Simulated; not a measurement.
# PbAuHo, PBE: a self-consistent calculation at fixed positions

Program: an electronic-structure code (development build), plane waves with its own PAW datasets. The cell is strained, with displaced atoms. It was generated, and needn't be a real material.

## Input

Lengths are in Å, energies in eV and positions fractional. Keys for the starting density, mixing and convergence are left out.

```yaml
crystal:
  lattice:
    - [0.022907, 3.252553, 3.26178]
    - [3.294358, 0.031058, 3.253629]
    - [3.4224, 3.372444, -0.096984]
  atoms:
    - { symbol: Pb, position: [0.059764, 0.951459, 0.960762] }
    - { symbol: Au, position: [0.269044, 0.245822, 0.273841] }
    - { symbol: Ho, position: [0.505557, 0.468973, 0.525921] }
kpoints:
  mp_grid: { grid: [5, 5, 5], shift: [0.5, 0.5, 0.0] }
magnetization:
  spin_polarized: false
scf:
  occupations: { method: fermi_dirac }
  lower_state_search: "off"
hamiltonian:
  pseudopotentials: { kind: paw }
  xc: pbe
basis:
  ecutwfc: 420
```

## Result

- Free energy: -36373.9148 eV per cell, -12124.6383 eV per atom (its zero depends on the PAW datasets)
- Energy extrapolated to zero smearing: -36373.5566 eV per cell
- Valence electrons: 54
- k-points at the start of the run: 63
- Spin: not polarised

Electrons near each atom are the smooth valence density's integral over a sphere (radii in Å: Pb 1.40, Au 1.40, Ho 1.40). The spheres may overlap, only waves up to 11 Å⁻¹ are summed, and the values aren't ionic charges.

| Atom | Electrons |
|---|---|
| Pb 1 | 12.24 |
| Au 2 | 18.09 |
| Ho 3 | 19.05 |

Long-wave Fourier components of the smooth valence density, as its integral over the cell times exp(-iG·r), in electrons:

| h k l | d, Å | Re | Im |
|---|---|---|---|
| 0 0 1 | 3.962 | -8.56 | -9.20 |
| 1 1 1 | 3.811 | -3.10 | 15.2 |
| 1 0 0 | 3.776 | -8.62 | -16.6 |
| 0 1 0 | 3.765 | -6.10 | -14.1 |
| 0 1 1 | 3.343 | 8.94 | 6.40 |
| 1 1 0 | 3.304 | 9.85 | 2.90 |
| 1 0 1 | 3.294 | 10.1 | -0.51 |
| 1 1 2 | 2.401 | 24.9 | -3.11 |
| 1 0 -1 | 2.387 | 24.9 | -1.52 |
| 0 1 -1 | 2.363 | 24.9 | 5.85 |
| 1 2 1 | 2.315 | 24.1 | 2.69 |
| 2 1 1 | 2.303 | 24.3 | -4.56 |
| 1 -1 0 | 2.295 | 23.3 | -7.08 |
| 0 1 2 | 2.059 | -4.57 | 11.5 |

This state isn't known to be the ground state.
